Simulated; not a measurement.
# F6TlCs3, PBE with spin-orbit coupling: a self-consistent calculation at fixed positions

Program: an electronic-structure code (development build), plane waves with its own PAW datasets. The cell is strained, with displaced atoms. It was generated, and needn't be a real material.

## Input

Lengths are in Å, energies in eV and positions fractional. Keys for the starting density, mixing and convergence are left out.

```yaml
crystal:
  lattice:
    - [-0.024208, 6.743622, 0.037143]
    - [6.662437, -0.024208, -0.007432]
    - [3.324391, 3.333341, -4.741227]
  atoms:
    - { symbol: F, position: [0.954414, 0.28066, 0.999736] }
    - { symbol: F, position: [0.285123, 0.958606, 0.995271] }
    - { symbol: F, position: [0.997326, 0.739691, 0.968866] }
    - { symbol: F, position: [0.732545, 0.000594, 0.009087] }
    - { symbol: Tl, position: [0.025357, 0.980337, 0.981393] }
    - { symbol: F, position: [0.193754, 0.190594, 0.576737] }
    - { symbol: F, position: [0.761618, 0.768627, 0.45187] }
    - { symbol: Cs, position: [0.528784, 0.502529, 0.992976] }
    - { symbol: Cs, position: [0.723613, 0.261216, 0.533808] }
    - { symbol: Cs, position: [0.279452, 0.784621, 0.481507] }
kpoints:
  mp_grid: { grid: [3, 4, 4], shift: [0.0, 0.0, 0.0] }
magnetization:
  noncollinear: true
  spin_orbit: true
scf:
  occupations: { method: cold, width: 0.038 }
hamiltonian:
  pseudopotentials: { kind: paw_fr }
  xc: pbe
basis:
  ecutwfc: 420
```

## Result

- Free energy: -33354.7375 eV per cell, -3335.4738 eV per atom (its zero depends on the PAW datasets)
- Energy extrapolated to zero smearing: -33354.7375 eV per cell
- Valence electrons: 82
- k-points at the start of the run: 26
- Spin: spinor wavefunctions, with every site's spin moment under 0.01 μB

Electrons near each atom are the smooth valence density's integral over a sphere (radii in Å: F 0.96, Tl 1.40, Cs 1.40). The spheres may overlap, only waves up to 11 Å⁻¹ are summed, and the values aren't ionic charges.

| Atom | Electrons |
|---|---|
| F 1 | 6.71 |
| F 2 | 6.87 |
| F 3 | 7.02 |
| F 4 | 6.81 |
| Tl 5 | 13.30 |
| F 6 | 6.79 |
| F 7 | 6.70 |
| Cs 8 | 6.72 |
| Cs 9 | 6.72 |
| Cs 10 | 6.73 |

Long-wave Fourier components of the smooth valence density, as its integral over the cell times exp(-iG·r), in electrons:

| h k l | d, Å | Re | Im |
|---|---|---|---|
| 1 0 0 | 5.530 | 15.6 | 2.13 |
| 1 0 1 | 5.473 | 17.9 | 3.99 |
| 0 1 1 | 5.462 | 16.9 | 3.35 |
| 0 1 0 | 5.451 | 19.4 | 3.39 |
| 1 -1 0 | 4.756 | 9.62 | -4.84 |
| 0 0 1 | 4.756 | 17.9 | 4.01 |
| 1 1 1 | 4.722 | 15.9 | 4.19 |
| 1 -1 -1 | 3.379 | -1.20 | -3.27 |
| 2 0 1 | 3.372 | 29.5 | 4.93 |
| 1 1 0 | 3.361 | 7.80 | -4.95 |
| 1 -1 1 | 3.348 | 3.01 | -0.21 |
| 1 1 2 | 3.341 | 5.58 | -2.36 |
| 0 2 1 | 3.331 | 29.1 | 5.25 |
| 2 -1 0 | 2.885 | -6.54 | -0.65 |

This state isn't known to be the ground state.
